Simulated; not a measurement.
# TbMg, PBE: a self-consistent calculation at fixed positions

Program: an electronic-structure code (development build), plane waves with its own PAW datasets. The system is an isolated atom, molecule or cluster in a periodic box.

## Input

Lengths are in Å, energies in eV and positions fractional. Keys for the starting density, mixing and convergence are left out.

```yaml
crystal:
  lattice:
    - [6.311134, 0.0, 0.0]
    - [0.0, 11.59613, 0.0]
    - [0.0, 0.0, 9.852502]
  atoms:
    - { symbol: Tb, position: [0.540561, 0.024103, 0.380088] }
    - { symbol: Mg, position: [0.615238, 0.26195, 0.204025] }
kpoints:
  mp_grid: { grid: [1, 1, 1], shift: [0.0, 0.0, 0.0] }
magnetization:
  spin_polarized: false
scf:
  occupations: { method: fermi_dirac }
  lower_state_search: "off"
hamiltonian:
  pseudopotentials: { kind: paw }
  xc: pbe
basis:
  ecutwfc: 420
```

## Result

- Free energy: -11859.3895 eV per cell, -5929.6947 eV per atom (its zero depends on the PAW datasets)
- Energy extrapolated to zero smearing: -11858.9276 eV per cell
- Valence electrons: 29
- k-points at the start of the run: 1
- Spin: not polarised

Electrons near each atom are the smooth valence density's integral over a sphere (radii in Å: Tb 1.40, Mg 1.40). The spheres may overlap, only waves up to 11 Å⁻¹ are summed, and the values aren't ionic charges.

| Atom | Electrons |
|---|---|
| Tb 1 | 16.75 |
| Mg 2 | 8.74 |

Long-wave Fourier components of the smooth valence density, as its integral over the cell times exp(-iG·r), in electrons:

| h k l | d, Å | Re | Im |
|---|---|---|---|
| 0 1 0 | 11.596 | 17.2 | -12.3 |
| 0 0 1 | 9.852 | -10.3 | -21.3 |
| 0 1 1 | 7.508 | -23.1 | -11.6 |
| 0 1 -1 | 7.508 | -2.00 | 10.1 |
| 1 0 0 | 6.311 | -22.3 | 9.98 |
| 0 2 0 | 5.798 | 6.70 | -3.48 |
| 1 1 0 | 5.543 | -8.17 | 12.3 |
| 1 -1 0 | 5.543 | -20.8 | -5.33 |
| 1 0 1 | 5.314 | 17.2 | 15.2 |
| 1 0 -1 | 5.314 | 0.94 | -17.7 |
| 0 2 1 | 4.997 | -15.0 | 1.76 |
| 0 2 -1 | 4.997 | -11.1 | 5.71 |
| 0 0 2 | 4.926 | -6.14 | 10.6 |
| 1 1 1 | 4.831 | 21.5 | 1.00 |

This state isn't known to be the ground state.
